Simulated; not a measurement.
# TbF3, r2SCAN: a self-consistent calculation at fixed positions

Program: an electronic-structure code (development build), plane waves with its own PAW datasets. The system is an isolated atom, molecule or cluster in a periodic box.

## Input

Lengths are in Å, energies in eV and positions fractional. Keys for the starting density, mixing and convergence are left out.

```yaml
crystal:
  lattice:
    - [9.027279, 0.0, 0.0]
    - [0.0, 11.427974, 0.0]
    - [0.0, 0.0, 10.874051]
  atoms:
    - { symbol: Tb, position: [0.524677388, 0.478998415, 0.460582366] }
    - { symbol: F, position: [0.389383023, 0.467681812, 0.676747036] }
    - { symbol: F, position: [0.610616977, 0.692415384, 0.383239327] }
    - { symbol: F, position: [0.54843832, 0.307584616, 0.323252964] }
kpoints:
  mp_grid: { grid: [1, 1, 1], shift: [0.0, 0.0, 0.0] }
magnetization:
  spin_polarized: false
scf:
  occupations: { method: fermi_dirac, width: 0.0289 }
  lower_state_search: standard
hamiltonian:
  pseudopotentials: { kind: paw }
  xc: r2scan
basis:
  ecutwfc: 500
```

## Result

- Free energy: -12379.8894 eV per cell, -3094.9724 eV per atom (its zero depends on the PAW datasets)
- Energy extrapolated to zero smearing: -12379.8885 eV per cell
- Valence electrons: 40
- k-points at the start of the run: 1
- Spin: not polarised

Electrons near each atom are the smooth valence density's integral over a sphere (radii in Å: Tb 1.40, F 0.96). The spheres may overlap, only waves up to 11 Å⁻¹ are summed, and the values aren't ionic charges.

| Atom | Electrons |
|---|---|
| Tb 1 | 16.37 |
| F 2 | 6.58 |
| F 3 | 6.57 |
| F 4 | 6.60 |

Long-wave Fourier components of the smooth valence density, as its integral over the cell times exp(-iG·r), in electrons:

| h k l | d, Å | Re | Im |
|---|---|---|---|
| 0 1 0 | 11.428 | -29.1 | -3.69 |
| 0 0 1 | 10.874 | -28.3 | -9.02 |
| 1 0 0 | 9.027 | -34.5 | 4.72 |
| 0 1 1 | 7.878 | 21.0 | 2.34 |
| 0 1 -1 | 7.878 | 22.5 | -0.92 |
| 1 1 0 | 7.084 | 22.5 | 4.05 |
| 1 -1 0 | 7.084 | 28.3 | -4.80 |
| 1 0 1 | 6.946 | 34.5 | 4.02 |
| 1 0 -1 | 6.946 | 15.2 | -13.3 |
| 1 1 1 | 5.936 | -21.7 | -1.91 |
| 1 1 -1 | 5.936 | -12.7 | 2.61 |
| 1 -1 1 | 5.936 | -29.8 | 0.76 |
| 1 -1 -1 | 5.936 | -13.8 | 5.90 |
| 0 2 0 | 5.714 | 10.8 | 6.71 |

This state isn't known to be the ground state.
